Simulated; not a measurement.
# ZnLa, r2SCAN: a self-consistent calculation at fixed positions

Program: an electronic-structure code (development build), plane waves with its own PAW datasets. The cell is a known structure type with other elements put in, at an estimated volume. It was generated, and needn't be a real material.

## Input

Lengths are in Å, energies in eV and positions fractional. Keys for the starting density, mixing and convergence are left out.

```yaml
crystal:
  lattice:
    - [3.752925, 0.0, 0.0]
    - [0.0, 3.752925, 0.0]
    - [0.0, 0.0, 3.752925]
  atoms:
    - { symbol: Zn, position: [0.0, 0.0, 0.0] }
    - { symbol: La, position: [0.5, 0.5, 0.5] }
kpoints:
  mp_grid: { grid: [5, 5, 5], shift: [0.5, 0.5, 0.5] }
magnetization:
  spin_polarized: false
scf:
  occupations: { method: fermi_dirac }
  lower_state_search: "off"
hamiltonian:
  pseudopotentials: { kind: paw }
  xc: r2scan
basis:
  ecutwfc: 500
```

## Result

- Free energy: -9591.0094 eV per cell, -4795.5047 eV per atom (its zero depends on the PAW datasets)
- Energy extrapolated to zero smearing: -9590.9657 eV per cell
- Valence electrons: 23
- k-points at the start of the run: 10
- Spin: not polarised

Electrons near each atom are the smooth valence density's integral over a sphere (radii in Å: Zn 1.40, La 1.40). The spheres may overlap, only waves up to 11 Å⁻¹ are summed, and the values aren't ionic charges.

| Atom | Electrons |
|---|---|
| Zn 1 | 11.23 |
| La 2 | 8.20 |

Long-wave Fourier components of the smooth valence density, as its integral over the cell times exp(-iG·r), in electrons:

| h k l | d, Å | Re | Im |
|---|---|---|---|
| 0 0 1 | 3.753 | 4.00 | 0.00 |
| 0 1 0 | 3.753 | 4.00 | 0.00 |
| 1 0 0 | 3.753 | 4.00 | 0.00 |
| 0 1 1 | 2.654 | 10.9 | 0.00 |
| 0 1 -1 | 2.654 | 10.9 | 0.00 |
| 1 0 1 | 2.654 | 10.9 | 0.00 |
| 1 0 -1 | 2.654 | 10.9 | 0.00 |
| 1 1 0 | 2.654 | 10.9 | 0.00 |
| 1 -1 0 | 2.654 | 10.9 | 0.00 |
| 1 1 1 | 2.167 | 4.79 | 0.00 |
| 1 1 -1 | 2.167 | 4.79 | 0.00 |
| 1 -1 1 | 2.167 | 4.79 | 0.00 |
| 1 -1 -1 | 2.167 | 4.79 | 0.00 |
| 0 0 2 | 1.877 | 7.12 | 0.00 |

This state isn't known to be the ground state.
